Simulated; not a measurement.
# S2Dy2F2, HSE06: a self-consistent calculation at fixed positions

Program: an electronic-structure code (development build), plane waves with its own PAW datasets. The cell is a known structure type with other elements put in, at an estimated volume. It was generated, and needn't be a real material.

## Input

Lengths are in Å, energies in eV and positions fractional. Keys for the starting density, mixing and convergence are left out.

```yaml
crystal:
  lattice:
    - [3.86332472, 0.0, 0.0]
    - [0.0, 3.86332472, 0.0]
    - [0.0, 0.0, 6.72193155]
  atoms:
    - { symbol: S, position: [0.25, 0.25, 0.6493] }
    - { symbol: S, position: [0.75, 0.75, 0.3507] }
    - { symbol: Dy, position: [0.25, 0.25, 0.22921], spin: 5.0 }
    - { symbol: Dy, position: [0.75, 0.75, 0.77079], spin: 5.0 }
    - { symbol: F, position: [0.75, 0.25, 0.0] }
    - { symbol: F, position: [0.25, 0.75, 0.0] }
kpoints:
  mp_grid: { grid: [5, 5, 3], shift: [0, 0, 0] }
magnetization:
  spin_polarized: true
scf:
  occupations: { method: gaussian, width: 0.0868 }
hamiltonian:
  pseudopotentials: { kind: paw }
  xc: hse06
basis:
  ecutwfc: 420
```

## Result

- Free energy: -24647.3042 eV per cell, -4107.8840 eV per atom (its zero depends on the PAW datasets)
- Energy extrapolated to zero smearing: -24647.3042 eV per cell
- Valence electrons: 66
- k-points at the start of the run: 12
- Spin: collinear
- Total spin moment of the cell: about 10.0 μB

Electrons near each atom are the smooth valence density's integral over a sphere (radii in Å: S 1.32, Dy 1.40, F 0.96). The spheres may overlap, only waves up to 11 Å⁻¹ are summed, and the values aren't ionic charges. The spin moments are the program's own, from other spheres that don't overlap.

| Atom | Electrons | Spin moment, μB |
|---|---|---|
| S 1 | 5.46 | -0.02 |
| S 2 | 5.46 | -0.02 |
| Dy 3 | 17.54 | 4.97 |
| Dy 4 | 17.54 | 4.97 |
| F 5 | 6.77 | 0.00 |
| F 6 | 6.77 | 0.00 |

Long-wave Fourier components of the smooth valence density, as its integral over the cell times exp(-iG·r), in electrons:

| h k l | d, Å | Re | Im |
|---|---|---|---|
| 0 0 1 | 6.722 | 11.8 | 0.00 |
| 0 0 2 | 3.361 | -16.3 | 0.00 |
| 0 1 1 | 3.349 | -21.3 | 0.00 |
| 0 1 -1 | 3.349 | 21.3 | 0.00 |
| 1 0 1 | 3.349 | -21.3 | 0.00 |
| 1 0 -1 | 3.349 | 21.3 | 0.00 |
| 1 1 0 | 2.732 | -17.3 | 0.00 |
| 1 -1 0 | 2.732 | 17.3 | 0.00 |
| 0 1 2 | 2.536 | -9.21 | 0.00 |
| 0 1 -2 | 2.536 | 9.21 | 0.00 |
| 1 0 2 | 2.536 | -9.21 | 0.00 |
| 1 0 -2 | 2.536 | 9.21 | 0.00 |
| 1 1 1 | 2.531 | 9.32 | 0.00 |
| 1 1 -1 | 2.531 | 9.32 | 0.00 |

This state isn't known to be the ground state. A hybrid can settle in a wrong state on a partly filled d or f shell, so these values are doubtful.
